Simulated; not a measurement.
# Ag2Pb4, a composed functional: a self-consistent calculation at fixed positions

Program: an electronic-structure code (development build), plane waves with its own PAW datasets. The cell is a known structure type with other elements put in, at an estimated volume, with no exact symmetry. It was generated, and needn't be a real material.

## Input

Lengths are in Å, energies in eV and positions fractional. Keys for the starting density, mixing and convergence are left out.

```yaml
crystal:
  lattice:
    - [-0.00107156, -0.00079698, 5.89600828]
    - [3.61389981, -3.61395631, 2.94783612]
    - [3.61423386, 3.6132188, -2.94914955]
  atoms:
    - { symbol: Ag, position: [0.250702, 0.986713, 0.992678] }
    - { symbol: Ag, position: [0.767548, 0.006227, 0.010259] }
    - { symbol: Pb, position: [0.656037, 0.506875, 0.806573] }
    - { symbol: Pb, position: [0.150914, 0.192843, 0.511538] }
    - { symbol: Pb, position: [0.347451, 0.498471, 0.185555] }
    - { symbol: Pb, position: [0.861263, 0.797838, 0.513218] }
kpoints:
  mp_grid: { grid: [3, 2, 2], shift: [0, 0, 0] }
magnetization:
  spin_polarized: false
scf:
  occupations: { method: fermi_dirac, width: 0.0108 }
hamiltonian:
  pseudopotentials: { kind: paw }
  xc: { preset: r2scan0, exx: 0.114 }
basis:
  ecutwfc: 500
```

## Result

The hybrid ran on the mesh above. Its free energy and density were then corrected to a 4×4×4 mesh, by adding the change that an r2SCAN run showed between the two meshes.

- Free energy: -62885.8753 eV per cell, -10480.9792 eV per atom (its zero depends on the PAW datasets)
- Valence electrons: 94
- k-points at the start of the run: 8
- Spin: not polarised

Electrons near each atom are the smooth valence density's integral over a sphere (radii in Å: Ag 1.40, Pb 1.40). The spheres may overlap, only waves up to 11 Å⁻¹ are summed, and the values aren't ionic charges.

| Atom | Electrons |
|---|---|
| Ag 1 | 18.07 |
| Ag 2 | 18.07 |
| Pb 3 | 11.98 |
| Pb 4 | 11.99 |
| Pb 5 | 11.99 |
| Pb 6 | 11.99 |

Long-wave Fourier components of the smooth valence density, as its integral over the cell times exp(-iG·r), in electrons:

| h k l | d, Å | Re | Im |
|---|---|---|---|
| 0 1 0 | 5.111 | 17.8 | 1.30 |
| 0 0 1 | 5.110 | 18.9 | 1.60 |
| 1 0 -1 | 4.570 | -1.18 | -0.91 |
| 1 1 -1 | 4.569 | 1.33 | 1.37 |
| 1 1 0 | 4.568 | 3.50 | -0.34 |
| 1 0 0 | 4.568 | 2.65 | -0.45 |
| 0 1 1 | 3.614 | 15.4 | 0.60 |
| 0 1 -1 | 3.613 | 16.7 | 0.54 |
| 2 1 -1 | 2.948 | 4.51 | 1.58 |
| 1 -1 -1 | 2.835 | -22.4 | 0.12 |
| 1 0 -2 | 2.835 | 20.8 | 0.22 |
| 1 1 -2 | 2.834 | -21.3 | -0.09 |
| 1 2 -1 | 2.834 | 24.8 | 0.74 |
| 1 2 0 | 2.834 | -16.7 | 0.00 |

This state isn't known to be the ground state.
